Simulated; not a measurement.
# Ta2S6Ag2, PBE: a self-consistent calculation at fixed positions

Program: an electronic-structure code (development build), plane waves with its own PAW datasets. The cell is a slab in vacuum. It was generated, and needn't be a real material.

## Input

Lengths are in Å, energies in eV and positions fractional. Keys for the starting density, mixing and convergence are left out.

```yaml
crystal:
  lattice:
    - [7.737605, 0.0, 0.0]
    - [0.204573, -7.284371, 0.0]
    - [0.0, 0.0, 16.167504]
  atoms:
    - { symbol: Ta, position: [0.751904, 0.527323, 0.091563] }
    - { symbol: Ta, position: [0.265485, 0.627363, 0.183512] }
    - { symbol: S, position: [0.764299, 0.227921, 0.014441] }
    - { symbol: S, position: [0.26675, 0.824801, 0.061307] }
    - { symbol: Ag, position: [0.504584, 0.008974, 0.038514] }
    - { symbol: Ag, position: [0.00986, 0.009804, 0.03374] }
    - { symbol: S, position: [0.578409, 0.746302, 0.18327] }
    - { symbol: S, position: [0.079115, 0.39292, 0.101932] }
    - { symbol: S, position: [0.436353, 0.396843, 0.102769] }
    - { symbol: S, position: [0.931636, 0.755114, 0.168423] }
kpoints:
  mp_grid: { grid: [3, 3, 1], shift: [0.0, 0.5, 0.0] }
magnetization:
  spin_polarized: false
scf:
  occupations: { method: fermi_dirac }
  lower_state_search: "off"
hamiltonian:
  pseudopotentials: { kind: paw }
  xc: pbe
basis:
  ecutwfc: 420
```

## Result

- Free energy: -40456.3777 eV per cell, -4045.6378 eV per atom (its zero depends on the PAW datasets)
- Energy extrapolated to zero smearing: -40456.2922 eV per cell
- Valence electrons: 100
- k-points at the start of the run: 5
- Spin: not polarised

Electrons near each atom are the smooth valence density's integral over a sphere (radii in Å: Ta 1.40, S 1.32, Ag 1.40). The spheres may overlap, only waves up to 11 Å⁻¹ are summed, and the values aren't ionic charges.

| Atom | Electrons |
|---|---|
| Ta 1 | 10.84 |
| Ta 2 | 10.93 |
| S 3 | 5.27 |
| S 4 | 5.39 |
| Ag 5 | 17.95 |
| Ag 6 | 17.97 |
| S 7 | 5.25 |
| S 8 | 5.15 |
| S 9 | 5.23 |
| S 10 | 5.21 |

Long-wave Fourier components of the smooth valence density, as its integral over the cell times exp(-iG·r), in electrons:

| h k l | d, Å | Re | Im |
|---|---|---|---|
| 0 0 1 | 16.168 | 78.0 | -46.9 |
| 0 0 2 | 8.084 | 34.8 | -58.5 |
| 1 0 0 | 7.735 | -1.14 | -0.20 |
| 0 1 0 | 7.284 | 11.1 | 11.2 |
| 1 0 1 | 6.977 | -3.92 | 4.71 |
| 1 0 -1 | 6.977 | 3.98 | 1.12 |
| 0 1 1 | 6.641 | 32.1 | 10.1 |
| 0 1 -1 | 6.641 | 3.59 | -7.33 |
| 1 0 2 | 5.588 | 0.09 | 9.09 |
| 1 0 -2 | 5.588 | 3.39 | 6.26 |
| 0 1 2 | 5.411 | 40.4 | -9.33 |
| 0 1 -2 | 5.411 | 20.0 | -20.0 |
| 0 0 3 | 5.389 | 8.12 | -40.4 |
| 1 1 0 | 5.379 | 8.36 | -3.21 |

This state isn't known to be the ground state.
